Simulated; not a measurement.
# BeK4As2, a composed functional: a self-consistent calculation at fixed positions

Program: an electronic-structure code (development build), plane waves with its own PAW datasets. The cell matches entry 8104384 of the Crystallography Open Database, at 1.021 times its volume per atom.

## Input

Lengths are in Å, energies in eV and positions fractional. Keys for the starting density, mixing and convergence are left out.

```yaml
crystal:
  lattice:
    - [2.859777, 4.953278, 0.0]
    - [-2.859777, 4.953278, 0.0]
    - [0.0, -3.302182, 8.658821]
  atoms:
    - { symbol: Be, position: [0.0, 0.0, 0.0] }
    - { symbol: K, position: [0.37615, 0.37615, 0.12845] }
    - { symbol: K, position: [0.62385, 0.62385, 0.87155] }
    - { symbol: As, position: [0.07985, 0.07985, 0.23955] }
    - { symbol: As, position: [0.92015, 0.92015, 0.76045] }
    - { symbol: K, position: [0.20833, 0.20833, 0.62499] }
    - { symbol: K, position: [0.79167, 0.79167, 0.37501] }
kpoints:
  mp_grid: { grid: [3, 3, 1], shift: [0, 0, 0] }
magnetization:
  spin_polarized: false
scf:
  occupations: { method: fermi_dirac }
hamiltonian:
  pseudopotentials: { kind: paw }
  xc: { preset: r2scan0, exx: 0.105 }
basis:
  ecutwfc: 500
```

## Result

The hybrid ran on the mesh above. Its free energy and density were then corrected to a 4×4×2 mesh, by adding the change that an r2SCAN run showed between the two meshes.

- Free energy: -15995.4934 eV per cell, -2285.0705 eV per atom (its zero depends on the PAW datasets)
- Valence electrons: 68
- k-points at the start of the run: 4
- Spin: not polarised

Electrons near each atom are the smooth valence density's integral over a sphere (radii in Å: Be 1.31, K 1.40, As 1.40). The spheres may overlap, only waves up to 11 Å⁻¹ are summed, and the values aren't ionic charges.

| Atom | Electrons |
|---|---|
| Be 1 | 2.04 |
| K 2 | 7.82 |
| K 3 | 7.82 |
| As 4 | 14.12 |
| As 5 | 14.12 |
| K 6 | 7.82 |
| K 7 | 7.82 |

Long-wave Fourier components of the smooth valence density, as its integral over the cell times exp(-iG·r), in electrons:

| h k l | d, Å | Re | Im |
|---|---|---|---|
| 0 0 1 | 8.659 | 3.38 | 0.00 |
| 1 1 -1 | 4.866 | 17.8 | 0.00 |
| 0 1 0 | 4.866 | 17.8 | 0.00 |
| 1 0 0 | 4.866 | 17.8 | 0.00 |
| 1 1 0 | 4.628 | 3.41 | 0.00 |
| 0 1 -1 | 4.628 | 3.42 | 0.00 |
| 1 0 -1 | 4.628 | 3.42 | 0.00 |
| 0 0 2 | 4.329 | -24.3 | 0.00 |
| 0 1 1 | 3.938 | -15.3 | 0.00 |
| 1 0 1 | 3.938 | -15.3 | 0.00 |
| 1 1 -2 | 3.938 | -15.3 | 0.00 |
| 0 1 -2 | 3.585 | 2.29 | 0.00 |
| 1 0 -2 | 3.585 | 2.29 | 0.00 |
| 1 1 1 | 3.585 | 2.29 | 0.00 |

This state isn't known to be the ground state.
